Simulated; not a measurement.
# Te2K2F8, a composed functional: a self-consistent calculation at fixed positions

Program: an electronic-structure code (development build), plane waves with its own PAW datasets. The cell is a known structure type with other elements put in, at an estimated volume, with no exact symmetry. It was generated, and needn't be a real material.

## Input

Lengths are in Å, energies in eV and positions fractional. Keys for the starting density, mixing and convergence are left out.

```yaml
crystal:
  lattice:
    - [-0.00251181, 6.07458967, 0.00256841]
    - [6.05328731, -0.00251181, 0.00049731]
    - [3.02493644, 3.0337121, -5.50035601]
  atoms:
    - { symbol: Te, position: [0.493204, 0.016093, 0.991682] }
    - { symbol: Te, position: [0.995312, 0.509654, 0.0025] }
    - { symbol: K, position: [0.742614, 0.761667, 0.507168] }
    - { symbol: K, position: [0.255698, 0.279897, 0.467322] }
    - { symbol: F, position: [0.559714, 0.03387, 0.253224] }
    - { symbol: F, position: [0.027505, 0.212202, 0.23945] }
    - { symbol: F, position: [0.232869, 0.715153, 0.247471] }
    - { symbol: F, position: [0.747112, 0.528538, 0.238677] }
    - { symbol: F, position: [0.953414, 0.789281, 0.761461] }
    - { symbol: F, position: [0.445183, 0.921844, 0.797059] }
    - { symbol: F, position: [0.255964, 0.462888, 0.762279] }
    - { symbol: F, position: [0.777231, 0.301665, 0.749553] }
kpoints:
  mp_grid: { grid: [4, 4, 3], shift: [0.5, 0.0, 0.5] }
magnetization:
  spin_polarized: false
scf:
  occupations: { method: fermi_dirac, width: 0.0237 }
  lower_state_search: "off"
hamiltonian:
  pseudopotentials: { kind: paw }
  xc: { exchange: pbe, correlation: vwn5 }
basis:
  ecutwfc: 420
```

## Result

- Free energy: -23738.3980 eV per cell, -1978.1998 eV per atom (its zero depends on the PAW datasets)
- Energy extrapolated to zero smearing: -23738.3809 eV per cell
- Valence electrons: 106
- k-points at the start of the run: 24
- Spin: not polarised

Electrons near each atom are the smooth valence density's integral over a sphere (radii in Å: Te 1.40, K 1.40, F 0.96). The spheres may overlap, only waves up to 11 Å⁻¹ are summed, and the values aren't ionic charges.

| Atom | Electrons |
|---|---|
| Te 1 | 14.78 |
| Te 2 | 15.26 |
| K 3 | 7.88 |
| K 4 | 7.86 |
| F 5 | 6.74 |
| F 6 | 6.79 |
| F 7 | 6.79 |
| F 8 | 6.90 |
| F 9 | 6.79 |
| F 10 | 6.84 |
| F 11 | 6.82 |
| F 12 | 6.78 |

Long-wave Fourier components of the smooth valence density, as its integral over the cell times exp(-iG·r), in electrons:

| h k l | d, Å | Re | Im |
|---|---|---|---|
| 0 0 1 | 5.502 | 15.4 | -0.99 |
| 1 0 0 | 5.320 | 1.33 | 0.68 |
| 1 0 1 | 5.316 | -0.43 | -1.59 |
| 0 1 0 | 5.304 | -1.77 | 1.10 |
| 0 1 1 | 5.303 | -1.86 | -0.16 |
| 1 -1 0 | 4.290 | -26.6 | 1.03 |
| 1 1 1 | 4.286 | -23.5 | -1.30 |
| 1 -1 -1 | 3.384 | -33.1 | -3.80 |
| 1 1 0 | 3.382 | -31.5 | 0.40 |
| 1 -1 1 | 3.382 | -31.2 | -3.44 |
| 1 1 2 | 3.380 | -33.0 | -1.61 |
| 1 0 -1 | 3.141 | -0.33 | -0.66 |
| 1 0 2 | 3.139 | 1.90 | -5.37 |
| 0 1 -1 | 3.137 | 4.03 | 0.73 |

This state isn't known to be the ground state.
